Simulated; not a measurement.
# Yb2C2N6H6, a composed functional: a self-consistent calculation at fixed positions

Program: an electronic-structure code (development build), plane waves with its own PAW datasets. The cell is strained, with displaced atoms. It was generated, and needn't be a real material.

## Input

Lengths are in Å, energies in eV and positions fractional. Keys for the starting density, mixing and convergence are left out.

```yaml
crystal:
  lattice:
    - [2.664514, 4.586881, 0.054295]
    - [-2.631384, 4.567748, 0.012131]
    - [0.053475, 0.048638, 6.623306]
  atoms:
    - { symbol: Yb, position: [0.989217, 0.001439, 0.004126] }
    - { symbol: Yb, position: [0.975543, 0.002734, 0.491948] }
    - { symbol: C, position: [0.337805, 0.339331, 0.258287] }
    - { symbol: C, position: [0.639222, 0.660096, 0.744212] }
    - { symbol: "N", position: [0.30263, 0.085387, 0.261315] }
    - { symbol: "N", position: [0.92671, 0.379193, 0.758085] }
    - { symbol: "N", position: [0.603059, 0.320838, 0.254826] }
    - { symbol: "N", position: [0.68537, 0.921468, 0.744011] }
    - { symbol: "N", position: [0.093291, 0.582559, 0.237201] }
    - { symbol: "N", position: [0.38784, 0.680405, 0.750375] }
    - { symbol: H, position: [0.526376, 0.906895, 0.261035] }
    - { symbol: H, position: [0.10634, 0.440387, 0.7465] }
    - { symbol: H, position: [0.568999, 0.535086, 0.256553] }
    - { symbol: H, position: [0.467837, 0.094144, 0.759619] }
    - { symbol: H, position: [0.913617, 0.56472, 0.247107] }
    - { symbol: H, position: [0.439743, 0.461314, 0.759217] }
kpoints:
  mp_grid: { grid: [4, 4, 3], shift: [0.5, 0.0, 0.0] }
magnetization:
  spin_polarized: false
scf:
  occupations: { method: fermi_dirac }
  lower_state_search: "off"
hamiltonian:
  pseudopotentials: { kind: paw }
  xc: { exchange: b88, correlation: pbe }
total_charge: -1
basis:
  ecutwfc: 420
```

## Result

- Free energy: -30562.7153 eV per cell, -1910.1697 eV per atom (its zero depends on the PAW datasets)
- Energy extrapolated to zero smearing: -30562.6632 eV per cell
- Valence electrons: 93
- k-points at the start of the run: 24
- Spin: not polarised

Electrons near each atom are the smooth valence density's integral over a sphere (radii in Å: Yb 1.40, C 1.06, N 1.02, H 0.66). The spheres may overlap, only waves up to 11 Å⁻¹ are summed, and the values aren't ionic charges.

| Atom | Electrons |
|---|---|
| Yb 1 | 22.19 |
| Yb 2 | 22.20 |
| C 3 | 5.19 |
| C 4 | 4.81 |
| N 5 | 5.24 |
| N 6 | 5.09 |
| N 7 | 5.41 |
| N 8 | 5.18 |
| N 9 | 5.54 |
| N 10 | 5.51 |
| H 11 | 0.88 |
| H 12 | 0.78 |
| H 13 | 0.92 |
| H 14 | 0.92 |
| H 15 | 1.00 |
| H 16 | 0.93 |

Long-wave Fourier components of the smooth valence density, as its integral over the cell times exp(-iG·r), in electrons:

| h k l | d, Å | Re | Im |
|---|---|---|---|
| 0 0 1 | 6.622 | -0.29 | -1.64 |
| 1 0 0 | 4.598 | 32.3 | 3.32 |
| 1 1 0 | 4.577 | 33.4 | 3.67 |
| 0 1 0 | 4.570 | 32.1 | -1.52 |
| 1 0 1 | 3.815 | -8.05 | -3.28 |
| 1 1 1 | 3.791 | 9.49 | -1.91 |
| 0 1 -1 | 3.773 | 8.69 | 1.11 |
| 0 1 1 | 3.750 | -9.96 | -0.40 |
| 1 0 -1 | 3.740 | 10.0 | 0.04 |
| 1 1 -1 | 3.740 | -8.82 | -0.60 |
| 0 0 2 | 3.311 | 4.49 | 1.42 |
| 1 0 2 | 2.714 | 35.9 | 4.34 |
| 1 1 2 | 2.701 | 35.3 | 3.93 |
| 0 1 -2 | 2.690 | 34.7 | -0.82 |

This state isn't known to be the ground state.
